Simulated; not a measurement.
# Si2Fe2Dy, PBE +U: a self-consistent calculation at fixed positions

Program: an electronic-structure code (development build), plane waves with its own PAW datasets. The cell is a known structure type with other elements put in, at an estimated volume. It was generated, and needn't be a real material.

## Input

Lengths are in Å, energies in eV and positions fractional. Keys for the starting density, mixing and convergence are left out.

```yaml
crystal:
  lattice:
    - [0.0, 4.00869475, 0.0]
    - [4.00869475, 0.0, 0.0]
    - [2.00434687, 2.00434687, -4.96503748]
  atoms:
    - { symbol: Si, position: [0.38, 0.38, 0.24] }
    - { symbol: Si, position: [0.62, 0.62, 0.76] }
    - { symbol: Fe, position: [0.75, 0.25, 0.5], spin: 4.0 }
    - { symbol: Fe, position: [0.25, 0.75, 0.5], spin: -4.0 }
    - { symbol: Dy, position: [0.0, 0.0, 0.0], spin: 5.0 }
kpoints:
  mp_grid: { grid: [5, 5, 4], shift: [0.5, 0.5, 0.0] }
magnetization:
  spin_polarized: true
scf:
  occupations: { method: fermi_dirac }
hamiltonian:
  pseudopotentials: { kind: paw }
  xc: pbe
  hubbard:
    projectors: all-electron-ortho-atomic
    sites:
      - { species: Dy, l: f, u_eff: 3.04 }
      - { species: Fe, l: d, u_eff: 5.82 }
basis:
  ecutwfc: 420
```

## Result

- Free energy: -20833.8679 eV per cell, -4166.7736 eV per atom (its zero depends on the PAW datasets)
- Energy extrapolated to zero smearing: -20833.8367 eV per cell
- Valence electrons: 60
- k-points at the start of the run: 51 (the crystal's symmetry wasn't imposed)
- Spin: collinear
- Total spin moment of the cell: about 4.9 μB

Electrons near each atom are the smooth valence density's integral over a sphere (radii in Å: Si 1.40, Fe 1.40, Dy 1.40). The spheres may overlap, only waves up to 11 Å⁻¹ are summed, and the values aren't ionic charges. The spin moments are the program's own, from other spheres that don't overlap.

| Atom | Electrons | Spin moment, μB |
|---|---|---|
| Si 1 | 3.76 | 0.00 |
| Si 2 | 3.76 | -0.03 |
| Fe 3 | 15.81 | 2.60 |
| Fe 4 | 15.80 | -2.62 |
| Dy 5 | 17.77 | 4.96 |

Long-wave Fourier components of the smooth valence density, as its integral over the cell times exp(-iG·r), in electrons:

| h k l | d, Å | Re | Im |
|---|---|---|---|
| 0 0 1 | 4.965 | -11.3 | 0.01 |
| 0 1 0 | 3.717 | 11.7 | -0.02 |
| 1 0 0 | 3.717 | 11.7 | 0.00 |
| 0 1 1 | 3.717 | 11.8 | -0.01 |
| 1 0 1 | 3.717 | 11.7 | 0.00 |
| 1 -1 0 | 2.835 | -8.36 | 0.03 |
| 1 1 1 | 2.835 | -8.37 | -0.02 |
| 0 1 -1 | 2.552 | 11.7 | 0.03 |
| 1 0 -1 | 2.552 | 11.8 | -0.01 |
| 0 1 2 | 2.552 | 11.7 | 0.03 |
| 1 0 2 | 2.552 | 11.8 | 0.01 |
| 0 0 2 | 2.482 | 29.8 | 0.00 |
| 1 1 0 | 2.462 | 30.7 | 0.02 |
| 1 -1 1 | 2.462 | 30.7 | -0.02 |

This state isn't known to be the ground state. An open f shell has many self-consistent states, and a run often ends in a higher one.
